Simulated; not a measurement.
# SmP, a composed functional: a self-consistent calculation at fixed positions

Program: an electronic-structure code (development build), plane waves with its own PAW datasets. The cell is a known structure type with other elements put in, at an estimated volume. It was generated, and needn't be a real material.

## Input

Lengths are in Å, energies in eV and positions fractional. Keys for the starting density, mixing and convergence are left out.

```yaml
crystal:
  lattice:
    - [0.0, 2.865459, 2.865459]
    - [2.865459, 0.0, 2.865459]
    - [2.865459, 2.865459, 0.0]
  atoms:
    - { symbol: Sm, position: [0.0, 0.0, 0.0] }
    - { symbol: P, position: [0.5, 0.5, 0.5] }
kpoints:
  mp_grid: { grid: [5, 5, 5], shift: [0.0, 0.0, 0.0] }
magnetization:
  spin_polarized: false
scf:
  occupations: { method: fermi_dirac }
  lower_state_search: standard
hamiltonian:
  pseudopotentials: { kind: paw }
  xc: { exchange: r2scan, correlation: pbe }
basis:
  ecutwfc: 500
```

## Result

- Free energy: -9014.7858 eV per cell, -4507.3929 eV per atom (its zero depends on the PAW datasets)
- Energy extrapolated to zero smearing: -9014.7001 eV per cell
- Valence electrons: 21
- k-points at the start of the run: 63 (the crystal's symmetry wasn't imposed)
- Spin: not polarised

Electrons near each atom are the smooth valence density's integral over a sphere (radii in Å: Sm 1.40, P 1.39). The spheres may overlap, only waves up to 11 Å⁻¹ are summed, and the values aren't ionic charges.

| Atom | Electrons |
|---|---|
| Sm 1 | 13.66 |
| P 2 | 4.67 |

Long-wave Fourier components of the smooth valence density, as its integral over the cell times exp(-iG·r), in electrons:

| h k l | d, Å | Re | Im |
|---|---|---|---|
| 0 0 1 | 3.309 | 7.15 | 0.00 |
| 0 1 0 | 3.309 | 7.18 | 0.00 |
| 1 0 0 | 3.309 | 7.15 | 0.00 |
| 1 1 1 | 3.309 | 7.15 | 0.00 |
| 0 1 1 | 2.865 | 9.90 | 0.00 |
| 1 0 1 | 2.865 | 9.90 | 0.00 |
| 1 1 0 | 2.865 | 9.90 | 0.00 |
| 0 1 -1 | 2.026 | 5.47 | 0.00 |
| 1 0 -1 | 2.026 | 5.50 | 0.00 |
| 1 1 2 | 2.026 | 5.50 | 0.00 |
| 1 2 1 | 2.026 | 5.47 | 0.00 |
| 1 -1 0 | 2.026 | 5.47 | 0.00 |
| 2 1 1 | 2.026 | 5.50 | 0.00 |
| 1 1 -1 | 1.728 | 3.89 | 0.00 |

This state isn't known to be the ground state.
